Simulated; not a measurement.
# GeBaAg2Se4, PBEsol: a self-consistent calculation at fixed positions

Program: an electronic-structure code (development build), plane waves with its own PAW datasets. The cell matches entry 1509698 of the Crystallography Open Database, at 0.995 times its volume per atom.

## Input

Lengths are in Å, energies in eV and positions fractional. Keys for the starting density, mixing and convergence are left out.

```yaml
crystal:
  lattice:
    - [-3.52331, 3.625645, 4.119846]
    - [3.52331, -3.625645, 4.119846]
    - [3.52331, 3.625645, -4.119846]
  atoms:
    - { symbol: Ge, position: [0.5, 0.5, 0.0] }
    - { symbol: Ba, position: [0.0, 0.0, 0.0] }
    - { symbol: Ag, position: [0.7092, 0.2092, 0.5] }
    - { symbol: Ag, position: [0.2908, 0.7908, 0.5] }
    - { symbol: Se, position: [0.85125, 0.85325, 0.384] }
    - { symbol: Se, position: [0.46925, 0.46725, 0.616] }
    - { symbol: Se, position: [0.14875, 0.53275, 0.002] }
    - { symbol: Se, position: [0.53075, 0.14675, 0.998] }
kpoints:
  mp_grid: { grid: [4, 4, 4], shift: [0.5, 0.5, 0.5] }
magnetization:
  spin_polarized: false
scf:
  occupations: { method: fermi_dirac }
  lower_state_search: "off"
hamiltonian:
  pseudopotentials: { kind: paw }
  xc: pbesol
basis:
  ecutwfc: 420
```

## Result

- Free energy: -46862.9480 eV per cell, -5857.8685 eV per atom (its zero depends on the PAW datasets)
- Energy extrapolated to zero smearing: -46862.9461 eV per cell
- Valence electrons: 126
- k-points at the start of the run: 17
- Spin: not polarised

Electrons near each atom are the smooth valence density's integral over a sphere (radii in Å: Ge 1.40, Ba 1.40, Ag 1.40, Se 1.40). The spheres may overlap, only waves up to 11 Å⁻¹ are summed, and the values aren't ionic charges.

| Atom | Electrons |
|---|---|
| Ge 1 | 13.21 |
| Ba 2 | 7.30 |
| Ag 3 | 18.00 |
| Ag 4 | 18.00 |
| Se 5 | 15.08 |
| Se 6 | 15.08 |
| Se 7 | 15.08 |
| Se 8 | 15.08 |

Long-wave Fourier components of the smooth valence density, as its integral over the cell times exp(-iG·r), in electrons:

| h k l | d, Å | Re | Im |
|---|---|---|---|
| 0 1 -1 | 5.444 | -24.6 | 0.00 |
| 1 0 0 | 5.444 | -24.6 | 0.00 |
| 0 1 0 | 5.355 | -7.45 | 0.00 |
| 1 0 -1 | 5.355 | -7.45 | 0.00 |
| 0 0 1 | 5.053 | -7.18 | 0.00 |
| 1 -1 0 | 5.053 | -7.18 | 0.00 |
| 1 1 -1 | 4.120 | -31.8 | 0.00 |
| 1 -1 1 | 3.626 | 7.70 | 0.00 |
| 1 -1 -1 | 3.523 | 6.67 | 0.00 |
| 0 2 -1 | 3.193 | 34.1 | -35.7 |
| 1 1 0 | 3.193 | 34.1 | 35.7 |
| 1 1 -2 | 3.193 | 34.1 | 35.7 |
| 2 0 -1 | 3.193 | 34.1 | -35.7 |
| 0 1 -2 | 3.002 | 6.26 | -23.4 |

This state isn't known to be the ground state.
